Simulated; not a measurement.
# DyAg2In, PBE with spin-orbit coupling: a self-consistent calculation at fixed positions

Program: an electronic-structure code (development build), plane waves with its own PAW datasets. The cell matches entry 1509789 of the Crystallography Open Database, at 1.020 times its volume per atom.

## Input

Lengths are in Å, energies in eV and positions fractional. Keys for the starting density, mixing and convergence are left out.

```yaml
crystal:
  lattice:
    - [0.0, 3.458213, 3.458213]
    - [3.458213, 0.0, 3.458213]
    - [3.458213, 3.458213, 0.0]
  atoms:
    - { symbol: Dy, position: [0.0, 0.0, 0.0], spin: 5, spin_axis: [0.0, 0.70711, 0.70711] }
    - { symbol: Ag, position: [0.25, 0.25, 0.25] }
    - { symbol: Ag, position: [0.75, 0.75, 0.75] }
    - { symbol: In, position: [0.5, 0.5, 0.5] }
kpoints:
  mp_grid: { grid: [5, 5, 5], shift: [0.0, 0.0, 0.0] }
magnetization:
  noncollinear: true
  spin_orbit: true
scf:
  occupations: { method: fermi_dirac, width: 0.1277 }
hamiltonian:
  pseudopotentials: { kind: paw_fr }
  xc: pbe
basis:
  ecutwfc: 420
```

## Result

- Free energy: -31404.4591 eV per cell, -7851.1148 eV per atom (its zero depends on the PAW datasets)
- Energy extrapolated to zero smearing: -31404.3151 eV per cell
- Valence electrons: 71
- k-points at the start of the run: 27
- Spin: spinor wavefunctions
- Total spin moment of the cell: about (0.0, 3.3, 3.3) μB

Electrons near each atom are the smooth valence density's integral over a sphere (radii in Å: Dy 1.40, Ag 1.40, In 1.40). The spheres may overlap, only waves up to 11 Å⁻¹ are summed, and the values aren't ionic charges. The spin moments are the program's own, under a smooth weight round each atom that overlaps its neighbours', so an atom can show some of a neighbour's spin and they needn't add up to the total.

| Atom | Electrons | Spin moment (x, y, z), μB |
|---|---|---|
| Dy 1 | 17.84 | 0.00, 3.11, 3.11 |
| Ag 2 | 18.14 | 0.00, 0.00, 0.00 |
| Ag 3 | 18.14 | 0.00, 0.00, 0.00 |
| In 4 | 11.51 | 0.00, 0.00, 0.00 |

Long-wave Fourier components of the smooth valence density, as its integral over the cell times exp(-iG·r), in electrons:

| h k l | d, Å | Re | Im |
|---|---|---|---|
| 0 0 1 | 3.993 | 5.58 | 0.00 |
| 0 1 0 | 3.993 | 5.58 | 0.00 |
| 1 0 0 | 3.993 | 5.58 | 0.00 |
| 1 1 1 | 3.993 | 5.58 | 0.00 |
| 0 1 1 | 3.458 | -5.44 | 0.00 |
| 1 0 1 | 3.458 | -5.44 | 0.00 |
| 1 1 0 | 3.458 | -5.44 | 0.00 |
| 0 1 -1 | 2.445 | 37.9 | 0.00 |
| 1 0 -1 | 2.445 | 37.9 | 0.00 |
| 1 1 2 | 2.445 | 37.9 | 0.00 |
| 1 2 1 | 2.445 | 37.9 | 0.00 |
| 1 -1 0 | 2.445 | 37.9 | 0.00 |
| 2 1 1 | 2.445 | 37.9 | 0.00 |
| 0 1 2 | 2.085 | 4.05 | 0.00 |

This state isn't known to be the ground state. An open f shell has many self-consistent states, and a run often ends in a higher one.
